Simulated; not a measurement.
# H6Ga2, r2SCAN: a self-consistent calculation at fixed positions

Program: an electronic-structure code (development build), plane waves with its own PAW datasets. The cell is a known structure type with other elements put in, then strained and with its atoms displaced. It was generated, and needn't be a real material.

## Input

Lengths are in Å, energies in eV and positions fractional. Keys for the starting density, mixing and convergence are left out.

```yaml
crystal:
  lattice:
    - [4.074055, 0.000195, -0.000496]
    - [0.000195, 4.07461, -4.0e-06]
    - [-0.000496, -4.0e-06, 4.075157]
  atoms:
    - { symbol: H, position: [0.252636, 0.994816, 0.508456] }
    - { symbol: H, position: [0.491118, 0.741949, 0.996829] }
    - { symbol: H, position: [0.755805, 0.992797, 0.514607] }
    - { symbol: H, position: [0.498658, 0.250752, 0.995977] }
    - { symbol: H, position: [0.989533, 0.514482, 0.746442] }
    - { symbol: H, position: [0.002932, 0.496863, 0.252235] }
    - { symbol: Ga, position: [0.997216, 0.003911, 0.999255] }
    - { symbol: Ga, position: [0.507913, 0.497233, 0.500299] }
kpoints:
  mp_grid: { grid: [5, 5, 5], shift: [0.0, 0.0, 0.0] }
magnetization:
  spin_polarized: false
scf:
  occupations: { method: cold, width: 0.0601 }
  lower_state_search: "off"
hamiltonian:
  pseudopotentials: { kind: paw }
  xc: r2scan
basis:
  ecutwfc: 500
```

## Result

- Free energy: -7669.1993 eV per cell, -958.6499 eV per atom (its zero depends on the PAW datasets)
- Energy extrapolated to zero smearing: -7669.1991 eV per cell
- Valence electrons: 32
- k-points at the start of the run: 63
- Spin: not polarised

Electrons near each atom are the smooth valence density's integral over a sphere (radii in Å: H 0.66, Ga 1.40). The spheres may overlap, only waves up to 11 Å⁻¹ are summed, and the values aren't ionic charges.

| Atom | Electrons |
|---|---|
| H 1 | 0.55 |
| H 2 | 0.55 |
| H 3 | 0.55 |
| H 4 | 0.55 |
| H 5 | 0.55 |
| H 6 | 0.55 |
| Ga 7 | 11.62 |
| Ga 8 | 11.62 |

Long-wave Fourier components of the smooth valence density, as its integral over the cell times exp(-iG·r), in electrons:

| h k l | d, Å | Re | Im |
|---|---|---|---|
| 0 0 1 | 4.075 | -0.02 | 0.22 |
| 0 1 0 | 4.075 | -0.04 | -0.32 |
| 1 0 0 | 4.074 | 0.03 | 0.68 |
| 1 0 -1 | 2.881 | 16.3 | -0.32 |
| 0 1 -1 | 2.881 | 16.4 | -0.24 |
| 0 1 1 | 2.881 | 16.2 | 0.01 |
| 1 1 0 | 2.881 | 16.4 | -0.33 |
| 1 -1 0 | 2.881 | 16.3 | -0.30 |
| 1 0 1 | 2.881 | 16.2 | -0.33 |
| 1 1 -1 | 2.353 | 0.11 | 0.15 |
| 1 -1 -1 | 2.353 | -0.08 | 0.78 |
| 1 1 1 | 2.352 | 0.03 | 0.27 |
| 1 -1 1 | 2.352 | 0.10 | 0.92 |
| 0 0 2 | 2.038 | 14.9 | -0.06 |

This state isn't known to be the ground state.
